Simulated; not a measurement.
# Cs2InAgCl6, B3LYP: a self-consistent calculation at fixed positions

Program: an electronic-structure code (development build), plane waves with its own PAW datasets. The cell matches entry 1546186 of the Crystallography Open Database, at 1.049 times its volume per atom.

## Input

Lengths are in Å, energies in eV and positions fractional. Keys for the starting density, mixing and convergence are left out.

```yaml
crystal:
  lattice:
    - [0.0, 5.318231, 5.318231]
    - [5.318231, 0.0, 5.318231]
    - [5.318231, 5.318231, 0.0]
  atoms:
    - { symbol: Cs, position: [0.25, 0.25, 0.25] }
    - { symbol: Cs, position: [0.75, 0.75, 0.75] }
    - { symbol: In, position: [0.0, 0.0, 0.0] }
    - { symbol: Ag, position: [0.5, 0.5, 0.5] }
    - { symbol: Cl, position: [0.76021, 0.23979, 0.23979] }
    - { symbol: Cl, position: [0.23979, 0.76021, 0.23979] }
    - { symbol: Cl, position: [0.23979, 0.76021, 0.76021] }
    - { symbol: Cl, position: [0.76021, 0.23979, 0.76021] }
    - { symbol: Cl, position: [0.23979, 0.23979, 0.76021] }
    - { symbol: Cl, position: [0.76021, 0.76021, 0.23979] }
kpoints:
  mp_grid: { grid: [2, 2, 2], shift: [0, 0, 0] }
magnetization:
  spin_polarized: false
scf:
  occupations: { method: gaussian, width: 0.2631 }
hamiltonian:
  pseudopotentials: { kind: paw }
  xc: b3lyp
basis:
  ecutwfc: 420
```

## Result

The hybrid ran on the mesh above. Its free energy and density were then corrected to a 3×3×3 mesh, by adding the change that a BLYP run showed between the two meshes.

- Free energy: -31113.8221 eV per cell, -3111.3822 eV per atom (its zero depends on the PAW datasets)
- Valence electrons: 92
- k-points at the start of the run: 3
- Spin: not polarised

Electrons near each atom are the smooth valence density's integral over a sphere (radii in Å: Cs 1.40, In 1.40, Ag 1.40, Cl 1.28). The spheres may overlap, only waves up to 11 Å⁻¹ are summed, and the values aren't ionic charges.

| Atom | Electrons |
|---|---|
| Cs 1 | 6.67 |
| Cs 2 | 6.67 |
| In 3 | 11.30 |
| Ag 4 | 17.83 |
| Cl 5 | 6.24 |
| Cl 6 | 6.24 |
| Cl 7 | 6.24 |
| Cl 8 | 6.24 |
| Cl 9 | 6.24 |
| Cl 10 | 6.24 |

Long-wave Fourier components of the smooth valence density, as its integral over the cell times exp(-iG·r), in electrons:

| h k l | d, Å | Re | Im |
|---|---|---|---|
| 0 0 1 | 6.141 | -3.71 | 0.00 |
| 0 1 0 | 6.141 | -3.71 | 0.00 |
| 1 0 0 | 6.141 | -3.71 | 0.00 |
| 1 1 1 | 6.141 | -3.71 | 0.00 |
| 0 1 1 | 5.318 | 26.2 | 0.00 |
| 1 0 1 | 5.318 | 26.2 | 0.00 |
| 1 1 0 | 5.318 | 26.2 | 0.00 |
| 0 1 -1 | 3.761 | 22.7 | 0.00 |
| 1 0 -1 | 3.761 | 22.7 | 0.00 |
| 1 1 2 | 3.761 | 22.7 | 0.00 |
| 1 2 1 | 3.761 | 22.7 | 0.00 |
| 1 -1 0 | 3.761 | 22.7 | 0.00 |
| 2 1 1 | 3.761 | 22.7 | 0.00 |
| 0 1 2 | 3.207 | -5.88 | 0.00 |

This state isn't known to be the ground state.
